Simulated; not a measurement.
# K2Br4Au2Li4Sb2, r2SCAN: a self-consistent calculation at fixed positions

Program: an electronic-structure code (development build), plane waves with its own PAW datasets. The cell is a stack of two films. It was generated, and needn't be a real material.

## Input

Lengths are in Å, energies in eV and positions fractional. Keys for the starting density, mixing and convergence are left out.

```yaml
crystal:
  lattice:
    - [4.851374, 0.008397, -0.000582]
    - [2.418415, -4.205159, -0.002939]
    - [-0.001987, 0.010449, 16.608669]
  atoms:
    - { symbol: K, position: [0.458869, 0.198301, 0.150122] }
    - { symbol: K, position: [0.789559, 0.546944, 0.456081] }
    - { symbol: Br, position: [0.796679, 0.54588, 0.22679] }
    - { symbol: Br, position: [0.120801, 0.868517, 0.530533] }
    - { symbol: Br, position: [0.140627, 0.875222, 0.072067] }
    - { symbol: Br, position: [0.455839, 0.19634, 0.381039] }
    - { symbol: Au, position: [0.949782, 0.783519, 0.739213] }
    - { symbol: Au, position: [0.297207, 0.095156, 0.91435] }
    - { symbol: Li, position: [0.623065, 0.447613, 0.691653] }
    - { symbol: Li, position: [0.961487, 0.780488, 0.875693] }
    - { symbol: Sb, position: [0.308022, 0.102319, 0.779467] }
    - { symbol: Sb, position: [0.61195, 0.444446, 0.961494] }
    - { symbol: Li, position: [0.270611, 0.129095, 0.646484] }
    - { symbol: Li, position: [0.617238, 0.448031, 0.824946] }
kpoints:
  mp_grid: { grid: [4, 4, 1], shift: [0.0, 0.0, 0.5] }
magnetization:
  spin_polarized: false
scf:
  occupations: { method: fermi_dirac }
  lower_state_search: "off"
hamiltonian:
  pseudopotentials: { kind: paw }
  xc: r2scan
basis:
  ecutwfc: 500
```

## Result

- Free energy: -54409.5189 eV per cell, -3886.3942 eV per atom (its zero depends on the PAW datasets)
- Energy extrapolated to zero smearing: -54409.3952 eV per cell
- Valence electrons: 126
- k-points at the start of the run: 10
- Spin: not polarised

Electrons near each atom are the smooth valence density's integral over a sphere (radii in Å: K 1.40, Br 1.40, Au 1.40, Li 1.40, Sb 1.40). The spheres may overlap, only waves up to 11 Å⁻¹ are summed, and the values aren't ionic charges.

| Atom | Electrons |
|---|---|
| K 1 | 7.89 |
| K 2 | 7.89 |
| Br 3 | 6.04 |
| Br 4 | 6.07 |
| Br 5 | 6.06 |
| Br 6 | 6.06 |
| Au 7 | 17.91 |
| Au 8 | 18.13 |
| Li 9 | 2.55 |
| Li 10 | 2.97 |
| Sb 11 | 13.58 |
| Sb 12 | 13.12 |
| Li 13 | 2.90 |
| Li 14 | 3.06 |

Long-wave Fourier components of the smooth valence density, as its integral over the cell times exp(-iG·r), in electrons:

| h k l | d, Å | Re | Im |
|---|---|---|---|
| 0 0 1 | 16.609 | 24.4 | 33.1 |
| 0 0 2 | 8.304 | -5.69 | 19.0 |
| 0 0 3 | 5.536 | -8.68 | -10.2 |
| 1 0 0 | 4.210 | -5.57 | -10.3 |
| 0 1 0 | 4.209 | 10.8 | -5.83 |
| 1 1 0 | 4.197 | -12.9 | -5.55 |
| 0 0 4 | 4.152 | 15.3 | 24.2 |
| 0 1 -1 | 4.082 | 12.7 | -28.5 |
| 1 0 1 | 4.081 | -1.83 | -0.93 |
| 1 0 -1 | 4.080 | -26.8 | -20.4 |
| 0 1 1 | 4.079 | -0.99 | 2.70 |
| 1 1 -1 | 4.070 | 2.66 | -1.83 |
| 1 1 1 | 4.068 | 1.35 | -11.9 |
| 0 1 -2 | 3.756 | -19.7 | -8.02 |

This state isn't known to be the ground state.
